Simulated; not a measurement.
# Pb2F2Cl2, a composed functional: a self-consistent calculation at fixed positions

Program: an electronic-structure code (development build), plane waves with its own PAW datasets. The cell is a slab in vacuum. It was generated, and needn't be a real material.

## Input

Lengths are in Å, energies in eV and positions fractional. Keys for the starting density, mixing and convergence are left out.

```yaml
crystal:
  lattice:
    - [11.203353, 0.0, 0.0]
    - [-0.002687, 4.112243, 0.0]
    - [0.0, 0.0, 18.41970765]
  atoms:
    - { symbol: Pb, position: [0.307004, 0.255905, 0.4734497] }
    - { symbol: Pb, position: [0.987055, 0.723573, 0.52444563] }
    - { symbol: F, position: [0.215451, 0.739092, 0.53853774] }
    - { symbol: F, position: [0.07306, 0.240373, 0.46146227] }
    - { symbol: Cl, position: [0.777537, 0.236095, 0.49298344] }
    - { symbol: Cl, position: [0.499755, 0.743966, 0.5081696] }
kpoints:
  mp_grid: { grid: [2, 5, 1], shift: [0.5, 0.5, 0.0] }
magnetization:
  spin_polarized: false
scf:
  occupations: { method: gaussian, width: 0.0154 }
  lower_state_search: "off"
hamiltonian:
  pseudopotentials: { kind: paw }
  xc: { exchange: r2scan, correlation: pbesol }
efield:
  axis: 3
  dipole_correction: true
  amplitude: -0.014
basis:
  ecutwfc: 500
```

## Result

- Free energy: -27669.4339 eV per cell, -4611.5723 eV per atom (its zero depends on the PAW datasets)
- Energy extrapolated to zero smearing: -27669.4339 eV per cell
- Valence electrons: 56
- k-points at the start of the run: 5
- Spin: not polarised

Electrons near each atom are the smooth valence density's integral over a sphere (radii in Å: Pb 1.40, F 0.96, Cl 1.28). The spheres may overlap, only waves up to 11 Å⁻¹ are summed, and the values aren't ionic charges.

| Atom | Electrons |
|---|---|
| Pb 1 | 11.63 |
| Pb 2 | 11.63 |
| F 3 | 6.69 |
| F 4 | 6.69 |
| Cl 5 | 6.12 |
| Cl 6 | 6.13 |

Long-wave Fourier components of the smooth valence density, as its integral over the cell times exp(-iG·r), in electrons:

| h k l | d, Å | Re | Im |
|---|---|---|---|
| 0 0 1 | 18.420 | -54.3 | -0.12 |
| 1 0 0 | 11.203 | 10.4 | -14.1 |
| 1 0 1 | 9.572 | -10.9 | 14.6 |
| 1 0 -1 | 9.572 | -9.15 | 12.5 |
| 0 0 2 | 9.210 | 49.6 | 0.22 |
| 1 0 2 | 7.114 | 10.5 | -13.9 |
| 1 0 -2 | 7.114 | 7.29 | -10.1 |
| 0 0 3 | 6.140 | -42.6 | -0.28 |
| 2 0 0 | 5.602 | 0.83 | 2.91 |
| 1 0 3 | 5.384 | -9.40 | 12.2 |
| 1 0 -3 | 5.384 | -5.05 | 6.98 |
| 2 0 1 | 5.359 | -0.46 | -1.85 |
| 2 0 -1 | 5.359 | -1.24 | -3.98 |
| 2 0 2 | 4.786 | 0.18 | 0.95 |

This state isn't known to be the ground state.
